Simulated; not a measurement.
# ScF6Rb2Cs, a composed functional: a self-consistent calculation at fixed positions

Program: an electronic-structure code (development build), plane waves with its own PAW datasets. The cell is a known structure type with other elements put in, then strained and with its atoms displaced. It was generated, and needn't be a real material.

## Input

Lengths are in Å, energies in eV and positions fractional. Keys for the starting density, mixing and convergence are left out.

```yaml
crystal:
  lattice:
    - [-0.047027, 4.530798, 4.61028]
    - [4.584549, -0.013587, 4.57684]
    - [4.61609, 4.528898, -0.045127]
  atoms:
    - { symbol: Sc, position: [0.009496, 0.009613, 0.974532] }
    - { symbol: F, position: [0.791246, 0.265899, 0.195657] }
    - { symbol: F, position: [0.221716, 0.779484, 0.238621] }
    - { symbol: F, position: [0.229569, 0.808489, 0.769108] }
    - { symbol: F, position: [0.781932, 0.24484, 0.756055] }
    - { symbol: F, position: [0.225401, 0.228174, 0.763376] }
    - { symbol: F, position: [0.82119, 0.751149, 0.217524] }
    - { symbol: Rb, position: [0.224478, 0.228868, 0.291093] }
    - { symbol: Rb, position: [0.759678, 0.746432, 0.728784] }
    - { symbol: Cs, position: [0.501662, 0.514477, 0.494198] }
kpoints:
  mp_grid: { grid: [4, 4, 4], shift: [0.5, 0.0, 0.5] }
magnetization:
  spin_polarized: false
scf:
  occupations: { method: fermi_dirac }
  lower_state_search: "off"
hamiltonian:
  pseudopotentials: { kind: paw }
  xc:
    exchange: { pbe: { weight: 1.0, kappa: 0.483, mu: 0.1112 } }
    correlation: pbe
basis:
  ecutwfc: 420
```

## Result

- Free energy: -18856.9539 eV per cell, -1885.6954 eV per atom (its zero depends on the PAW datasets)
- Energy extrapolated to zero smearing: -18856.9539 eV per cell
- Valence electrons: 80
- k-points at the start of the run: 32
- Spin: not polarised

Electrons near each atom are the smooth valence density's integral over a sphere (radii in Å: Sc 1.40, F 0.96, Rb 1.40, Cs 1.40). The spheres may overlap, only waves up to 11 Å⁻¹ are summed, and the values aren't ionic charges.

| Atom | Electrons |
|---|---|
| Sc 1 | 10.16 |
| F 2 | 6.67 |
| F 3 | 6.69 |
| F 4 | 6.73 |
| F 5 | 6.71 |
| F 6 | 6.70 |
| F 7 | 6.69 |
| Rb 8 | 7.43 |
| Rb 9 | 7.43 |
| Cs 10 | 6.86 |

Long-wave Fourier components of the smooth valence density, as its integral over the cell times exp(-iG·r), in electrons:

| h k l | d, Å | Re | Im |
|---|---|---|---|
| 1 0 0 | 5.333 | 12.9 | -1.14 |
| 0 0 1 | 5.330 | 5.38 | 1.68 |
| 0 1 0 | 5.283 | 7.28 | -0.38 |
| 1 1 1 | 5.262 | 9.86 | 0.08 |
| 0 1 1 | 4.623 | 15.2 | 2.62 |
| 1 1 0 | 4.616 | 14.7 | -7.07 |
| 1 0 1 | 4.537 | 14.4 | 0.51 |
| 1 0 -1 | 3.295 | 9.85 | 3.08 |
| 1 -1 0 | 3.244 | 8.55 | -4.86 |
| 0 1 -1 | 3.240 | 6.94 | -3.53 |
| 1 2 1 | 3.239 | 9.53 | 2.93 |
| 1 1 2 | 3.233 | 8.52 | 3.09 |
| 2 1 1 | 3.231 | 9.67 | 0.31 |
| 1 -1 -1 | 2.798 | 2.02 | -2.40 |

This state isn't known to be the ground state.
